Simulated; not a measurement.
# Rh4Ge4Sm2, PBE +U: a self-consistent calculation at fixed positions

Program: an electronic-structure code (development build), plane waves with its own PAW datasets. The cell matches entry 1537994 of the Crystallography Open Database, at 1.011 times its volume per atom.

## Input

Lengths are in Å, energies in eV and positions fractional. Keys for the starting density, mixing and convergence are left out.

```yaml
crystal:
  lattice:
    - [0.0, 0.0, 10.40681061]
    - [-4.14064615, 4.14064615, 0.0]
    - [2.07032307, 2.07032307, -5.2034053]
  atoms:
    - { symbol: Rh, position: [0.0, 0.75, 0.5], spin: 1.0 }
    - { symbol: Rh, position: [0.5, 0.25, 0.5], spin: 1.0 }
    - { symbol: Rh, position: [0.0, 0.25, 0.5], spin: 1.0 }
    - { symbol: Rh, position: [0.5, 0.75, 0.5], spin: 1.0 }
    - { symbol: Ge, position: [0.375, 0.0, 0.0] }
    - { symbol: Ge, position: [0.875, 0.5, 0.0] }
    - { symbol: Ge, position: [0.125, 0.5, 0.0] }
    - { symbol: Ge, position: [0.625, 0.0, 0.0] }
    - { symbol: Sm, position: [0.0, 0.0, 0.0], spin: 5.0 }
    - { symbol: Sm, position: [0.5, 0.5, 0.0], spin: 5.0 }
kpoints:
  mp_grid: { grid: [4, 3, 6], shift: [0.0, 0.5, 0.5] }
magnetization:
  spin_polarized: true
scf:
  occupations: { method: fermi_dirac }
hamiltonian:
  pseudopotentials: { kind: paw }
  xc: pbe
  hubbard:
    projectors: all-electron-ortho-atomic
    sites: [{ species: Sm, l: f, u_eff: 4.59 }]
basis:
  ecutwfc: 420
```

## Result

- Free energy: -59287.4686 eV per cell, -5928.7469 eV per atom (its zero depends on the PAW datasets)
- Energy extrapolated to zero smearing: -59287.3982 eV per cell
- Valence electrons: 156
- k-points at the start of the run: 36 (the crystal's symmetry wasn't imposed)
- Spin: collinear
- Total spin moment of the cell: about 12.0 μB

Electrons near each atom are the smooth valence density's integral over a sphere (radii in Å: Rh 1.40, Ge 1.40, Sm 1.40). The spheres may overlap, only waves up to 11 Å⁻¹ are summed, and the values aren't ionic charges. The spin moments are the program's own, from other spheres that don't overlap.

| Atom | Electrons | Spin moment, μB |
|---|---|---|
| Rh 1 | 16.51 | -0.01 |
| Rh 2 | 16.51 | -0.01 |
| Rh 3 | 16.51 | -0.01 |
| Rh 4 | 16.51 | -0.01 |
| Ge 5 | 13.42 | 0.00 |
| Ge 6 | 13.42 | -0.01 |
| Ge 7 | 13.42 | -0.01 |
| Ge 8 | 13.42 | 0.00 |
| Sm 9 | 13.90 | 5.79 |
| Sm 10 | 13.90 | 5.79 |

Long-wave Fourier components of the smooth valence density, as its integral over the cell times exp(-iG·r), in electrons:

| h k l | d, Å | Re | Im |
|---|---|---|---|
| 2 0 -1 | 5.203 | -32.5 | 0.00 |
| 1 1 0 | 3.847 | -9.39 | 0.00 |
| 1 -1 0 | 3.847 | -9.39 | 0.00 |
| 1 1 -1 | 3.847 | -9.38 | 0.00 |
| 1 -1 -1 | 3.847 | -9.39 | 0.00 |
| 0 2 0 | 2.928 | 13.3 | 0.00 |
| 0 0 1 | 2.928 | 13.3 | 0.00 |
| 3 1 -1 | 2.659 | 41.0 | 0.00 |
| 3 -1 -1 | 2.659 | 41.0 | 0.00 |
| 3 1 -2 | 2.659 | 41.0 | 0.00 |
| 3 -1 -2 | 2.659 | 41.0 | 0.00 |
| 4 0 -2 | 2.602 | 16.8 | 0.00 |
| 2 2 -1 | 2.552 | 51.5 | 0.00 |
| 2 -2 -1 | 2.552 | 51.5 | 0.00 |

This state isn't known to be the ground state. An open f shell has many self-consistent states, and a run often ends in a higher one.
